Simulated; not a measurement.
# N2Te2U2, PBE: a self-consistent calculation at fixed positions

Program: an electronic-structure code (development build), plane waves with its own PAW datasets. The cell matches entry 9008333 of the Crystallography Open Database, at 1.031 times its volume per atom.

## Input

Lengths are in Å, energies in eV and positions fractional. Keys for the starting density, mixing and convergence are left out.

```yaml
crystal:
  lattice:
    - [3.9690527, 0.0, 0.0]
    - [0.0, 3.9690527, 0.0]
    - [0.0, 0.0, 7.69464862]
  atoms:
    - { symbol: "N", position: [0.0, 0.0, 0.0] }
    - { symbol: "N", position: [0.5, 0.5, 0.0] }
    - { symbol: Te, position: [0.5, 0.0, 0.624] }
    - { symbol: Te, position: [0.0, 0.5, 0.376] }
    - { symbol: U, position: [0.5, 0.0, 0.165] }
    - { symbol: U, position: [0.0, 0.5, 0.835] }
kpoints:
  mp_grid: { grid: [5, 5, 3], shift: [0.0, 0.0, 0.0] }
magnetization:
  spin_polarized: true
scf:
  occupations: { method: fermi_dirac }
hamiltonian:
  pseudopotentials: { kind: paw }
  xc: pbe
basis:
  ecutwfc: 420
```

## Result

- Free energy: -42915.8754 eV per cell, -7152.6459 eV per atom (its zero depends on the PAW datasets)
- Energy extrapolated to zero smearing: -42915.7062 eV per cell
- Valence electrons: 70
- k-points at the start of the run: 12
- Spin: collinear
- Total spin moment of the cell: about 2.0 μB

Electrons near each atom are the smooth valence density's integral over a sphere (radii in Å: N 1.02, Te 1.40, U 1.40). The spheres may overlap, only waves up to 11 Å⁻¹ are summed, and the values aren't ionic charges. The spin moments are the program's own, from other spheres that don't overlap.

| Atom | Electrons | Spin moment, μB |
|---|---|---|
| N 1 | 4.87 | -0.11 |
| N 2 | 4.87 | -0.11 |
| Te 3 | 14.16 | -0.10 |
| Te 4 | 14.16 | -0.10 |
| U 5 | 10.91 | 1.01 |
| U 6 | 10.91 | 1.01 |

Long-wave Fourier components of the smooth valence density, as the integral over the cell of the density times exp(-iG·r), in electrons:

| h k l | d, Å | Re | Im |
|---|---|---|---|
| 0 0 1 | 7.695 | 0.90 | 0.00 |
| 0 0 2 | 3.847 | 0.93 | 0.00 |
| 0 1 1 | 3.527 | 0.00 | 3.19 |
| 0 1 -1 | 3.527 | 0.00 | -3.19 |
| 1 0 1 | 3.527 | 0.00 | -3.19 |
| 1 0 -1 | 3.527 | 0.00 | 3.19 |
| 1 1 0 | 2.807 | -20.7 | 0.00 |
| 1 -1 0 | 2.807 | -20.7 | 0.00 |
| 0 1 2 | 2.763 | 0.00 | -25.6 |
| 0 1 -2 | 2.763 | 0.00 | 25.6 |
| 1 0 2 | 2.763 | 0.00 | 25.6 |
| 1 0 -2 | 2.763 | 0.00 | -25.6 |
| 1 1 1 | 2.637 | 13.6 | 0.00 |
| 1 1 -1 | 2.637 | 13.6 | 0.00 |

This state isn't known to be the ground state. An open f shell has many self-consistent states, and a run often ends in a higher one.
